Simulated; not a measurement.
# Sr2RhSe4, PBE: a self-consistent calculation at fixed positions

Program: an electronic-structure code (development build), plane waves with its own PAW datasets. The cell is a known structure type with other elements put in, at an estimated volume. It was generated, and needn't be a real material.

## Input

Lengths are in Å, energies in eV and positions fractional. Keys for the starting density, mixing and convergence are left out.

```yaml
crystal:
  lattice:
    - [0.0, 4.610605, 0.0]
    - [4.610605, 0.0, 0.0]
    - [2.305302, 2.305302, -7.601532]
  atoms:
    - { symbol: Sr, position: [0.14684, 0.14684, 0.70632] }
    - { symbol: Sr, position: [0.85316, 0.85316, 0.29368] }
    - { symbol: Rh, position: [0.5, 0.5, 0.0] }
    - { symbol: Se, position: [0.5, 0.0, 0.0] }
    - { symbol: Se, position: [0.0, 0.5, 0.0] }
    - { symbol: Se, position: [0.3381, 0.3381, 0.3238] }
    - { symbol: Se, position: [0.6619, 0.6619, 0.6762] }
kpoints:
  mp_grid: { grid: [4, 4, 3], shift: [0.0, 0.0, 0.5] }
magnetization:
  spin_polarized: false
scf:
  occupations: { method: fermi_dirac }
  lower_state_search: "off"
hamiltonian:
  pseudopotentials: { kind: paw }
  xc: pbe
basis:
  ecutwfc: 420
```

## Result

- Free energy: -35373.9880 eV per cell, -5053.4269 eV per atom (its zero depends on the PAW datasets)
- Energy extrapolated to zero smearing: -35373.8798 eV per cell
- Valence electrons: 101
- k-points at the start of the run: 17
- Spin: not polarised

Electrons near each atom are the smooth valence density's integral over a sphere (radii in Å: Sr 1.40, Rh 1.40, Se 1.40). The spheres may overlap, only waves up to 11 Å⁻¹ are summed, and the values aren't ionic charges.

| Atom | Electrons |
|---|---|
| Sr 1 | 8.04 |
| Sr 2 | 8.04 |
| Rh 3 | 16.87 |
| Se 4 | 15.36 |
| Se 5 | 15.36 |
| Se 6 | 15.10 |
| Se 7 | 15.10 |

Long-wave Fourier components of the smooth valence density, as its integral over the cell times exp(-iG·r), in electrons:

| h k l | d, Å | Re | Im |
|---|---|---|---|
| 0 0 1 | 7.601 | 27.5 | 0.00 |
| 0 1 0 | 4.412 | -19.4 | 0.00 |
| 0 1 1 | 4.412 | -19.4 | 0.00 |
| 1 0 1 | 4.412 | -19.4 | 0.00 |
| 1 0 0 | 4.412 | -19.4 | 0.00 |
| 0 0 2 | 3.801 | 12.4 | 0.00 |
| 0 1 2 | 3.410 | 1.99 | 0.00 |
| 0 1 -1 | 3.410 | 1.99 | 0.00 |
| 1 0 2 | 3.410 | 1.99 | 0.00 |
| 1 0 -1 | 3.410 | 1.99 | 0.00 |
| 1 1 1 | 3.260 | 21.5 | 0.00 |
| 1 -1 0 | 3.260 | 21.5 | 0.00 |
| 1 1 0 | 2.996 | -23.4 | 0.00 |
| 1 1 2 | 2.996 | -23.4 | 0.00 |

This state isn't known to be the ground state.
